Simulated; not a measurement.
# Pu2Pd6, r2SCAN +U: a self-consistent calculation at fixed positions

Program: an electronic-structure code (development build), plane waves with its own PAW datasets. The cell matches entry 1522321 of the Crystallography Open Database, at 1.001 times its volume per atom.

## Input

Lengths are in Å, energies in eV and positions fractional. Keys for the starting density, mixing and convergence are left out.

```yaml
crystal:
  lattice:
    - [4.07854713, 4.07854713, 0.0]
    - [4.07854713, -4.07854713, 0.0]
    - [0.0, 0.0, 4.07854713]
  atoms:
    - { symbol: Pu, position: [0.0, 0.0, 0.0], spin: 5.0 }
    - { symbol: Pu, position: [0.5, 0.5, 0.0], spin: 5.0 }
    - { symbol: Pd, position: [0.25, 0.75, 0.5], spin: 1.0 }
    - { symbol: Pd, position: [0.75, 0.25, 0.5], spin: 1.0 }
    - { symbol: Pd, position: [0.25, 0.25, 0.5], spin: 1.0 }
    - { symbol: Pd, position: [0.75, 0.75, 0.5], spin: 1.0 }
    - { symbol: Pd, position: [0.0, 0.5, 0.0], spin: 1.0 }
    - { symbol: Pd, position: [0.5, 0.0, 0.0], spin: 1.0 }
kpoints:
  mp_grid: { grid: [3, 3, 5], shift: [0.5, 0.5, 0.0] }
magnetization:
  spin_polarized: true
scf:
  occupations: { method: fermi_dirac }
hamiltonian:
  pseudopotentials: { kind: paw }
  xc: r2scan
  hubbard:
    projectors: all-electron-ortho-atomic
    sites:
      - { species: Pd, l: d, u_eff: 1.39 }
      - { species: Pu, l: f, u_eff: 6.35 }
basis:
  ecutwfc: 500
```

## Result

- Free energy: -72072.9934 eV per cell, -9009.1242 eV per atom (its zero depends on the PAW datasets)
- Energy extrapolated to zero smearing: -72072.9500 eV per cell
- Valence electrons: 140
- k-points at the start of the run: 23 (the crystal's symmetry wasn't imposed)
- Spin: collinear
- Total spin moment of the cell: about 10.6 μB

Electrons near each atom are the smooth valence density's integral over a sphere (radii in Å: Pu 1.40, Pd 1.40). The spheres may overlap, only waves up to 11 Å⁻¹ are summed, and the values aren't ionic charges. The spin moments are the program's own, from other spheres that don't overlap.

| Atom | Electrons | Spin moment, μB |
|---|---|---|
| Pu 1 | 13.41 | 4.83 |
| Pu 2 | 13.41 | 4.83 |
| Pd 3 | 17.52 | 0.02 |
| Pd 4 | 17.52 | 0.02 |
| Pd 5 | 17.52 | 0.02 |
| Pd 6 | 17.52 | 0.02 |
| Pd 7 | 17.53 | 0.01 |
| Pd 8 | 17.52 | 0.01 |

Long-wave Fourier components of the smooth valence density, as the integral over the cell of the density times exp(-iG·r), in electrons:

| h k l | d, Å | Re | Im |
|---|---|---|---|
| 0 0 1 | 4.079 | -7.94 | 0.00 |
| 1 1 0 | 4.079 | -7.95 | 0.00 |
| 1 -1 0 | 4.079 | -7.95 | 0.00 |
| 0 2 0 | 2.884 | -8.55 | 0.00 |
| 1 1 1 | 2.884 | -8.56 | 0.00 |
| 1 1 -1 | 2.884 | -8.53 | 0.00 |
| 1 -1 1 | 2.884 | -8.55 | 0.00 |
| 1 -1 -1 | 2.884 | -8.55 | 0.00 |
| 2 0 0 | 2.884 | -8.55 | 0.00 |
| 0 2 1 | 2.355 | 65.5 | 0.00 |
| 0 2 -1 | 2.355 | 65.6 | 0.00 |
| 2 0 1 | 2.355 | 65.5 | 0.00 |
| 2 0 -1 | 2.355 | 65.6 | 0.00 |
| 1 2 1 | 2.180 | 0.05 | 0.00 |

This state isn't known to be the ground state. An open f shell has many self-consistent states, and a run often ends in a higher one.
